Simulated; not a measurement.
# Si2Rh2Tb, PBE: a self-consistent calculation at fixed positions

Program: an electronic-structure code (development build), plane waves with its own PAW datasets. The cell is a known structure type with other elements put in, at an estimated volume. It was generated, and needn't be a real material.

## Input

Lengths are in Å, energies in eV and positions fractional. Keys for the starting density, mixing and convergence are left out.

```yaml
crystal:
  lattice:
    - [0.0, 3.99853702, 0.0]
    - [3.99853702, 0.0, 0.0]
    - [1.99926851, 1.99926851, -4.91899252]
  atoms:
    - { symbol: Si, position: [0.372, 0.372, 0.256] }
    - { symbol: Si, position: [0.628, 0.628, 0.744] }
    - { symbol: Rh, position: [0.75, 0.25, 0.5], spin: 1, spin_axis: [0.0, 1.0, 0.0] }
    - { symbol: Rh, position: [0.25, 0.75, 0.5], spin: 1, spin_axis: [0.0, 1.0, 0.0] }
    - { symbol: Tb, position: [0.0, 0.0, 0.0], spin: 6, spin_axis: [0.0, 1.0, 0.0] }
kpoints:
  mp_grid: { grid: [5, 5, 4], shift: [0.0, 0.0, 0.0] }
magnetization:
  noncollinear: true
  spin_orbit: false
scf:
  occupations: { method: gaussian, width: 0.0413 }
hamiltonian:
  pseudopotentials: { kind: paw }
  xc: pbe
basis:
  ecutwfc: 420
```

## Result

- Free energy: -24026.3965 eV per cell, -4805.2793 eV per atom (its zero depends on the PAW datasets)
- Energy extrapolated to zero smearing: -24026.3957 eV per cell
- Valence electrons: 61
- k-points at the start of the run: 100 (the crystal's symmetry wasn't imposed)
- Spin: spinor wavefunctions
- Total spin moment of the cell: about (0.0, 5.8, 0.0) μB

Electrons near each atom are the smooth valence density's integral over a sphere (radii in Å: Si 1.40, Rh 1.40, Tb 1.40). The spheres may overlap, only waves up to 11 Å⁻¹ are summed, and the values aren't ionic charges. The spin moments are the program's own, under a smooth weight round each atom that overlaps its neighbours', so an atom can show some of a neighbour's spin and they needn't add up to the total.

| Atom | Electrons | Spin moment (x, y, z), μB |
|---|---|---|
| Si 1 | 4.09 | 0.00, -0.01, 0.00 |
| Si 2 | 4.09 | 0.00, -0.01, 0.00 |
| Rh 3 | 16.75 | 0.00, -0.01, 0.00 |
| Rh 4 | 16.75 | 0.00, -0.01, 0.00 |
| Tb 5 | 16.79 | 0.00, 5.63, 0.00 |

Long-wave Fourier components of the smooth valence density, as its integral over the cell times exp(-iG·r), in electrons:

| h k l | d, Å | Re | Im |
|---|---|---|---|
| 0 0 1 | 4.919 | -13.2 | 0.00 |
| 0 1 0 | 3.704 | 10.9 | 0.00 |
| 0 1 1 | 3.704 | 10.9 | 0.00 |
| 1 0 0 | 3.704 | 10.9 | 0.00 |
| 1 0 1 | 3.704 | 10.9 | 0.00 |
| 1 1 1 | 2.827 | -7.62 | 0.00 |
| 1 -1 0 | 2.827 | -7.63 | 0.00 |
| 0 1 2 | 2.536 | 10.8 | 0.00 |
| 0 1 -1 | 2.536 | 10.8 | 0.00 |
| 1 0 2 | 2.536 | 10.9 | 0.00 |
| 1 0 -1 | 2.536 | 10.9 | 0.00 |
| 0 0 2 | 2.459 | 26.1 | 0.00 |
| 1 1 0 | 2.451 | 27.0 | 0.00 |
| 1 1 2 | 2.451 | 27.0 | 0.00 |

This state isn't known to be the ground state. An open f shell has many self-consistent states, and a run often ends in a higher one.
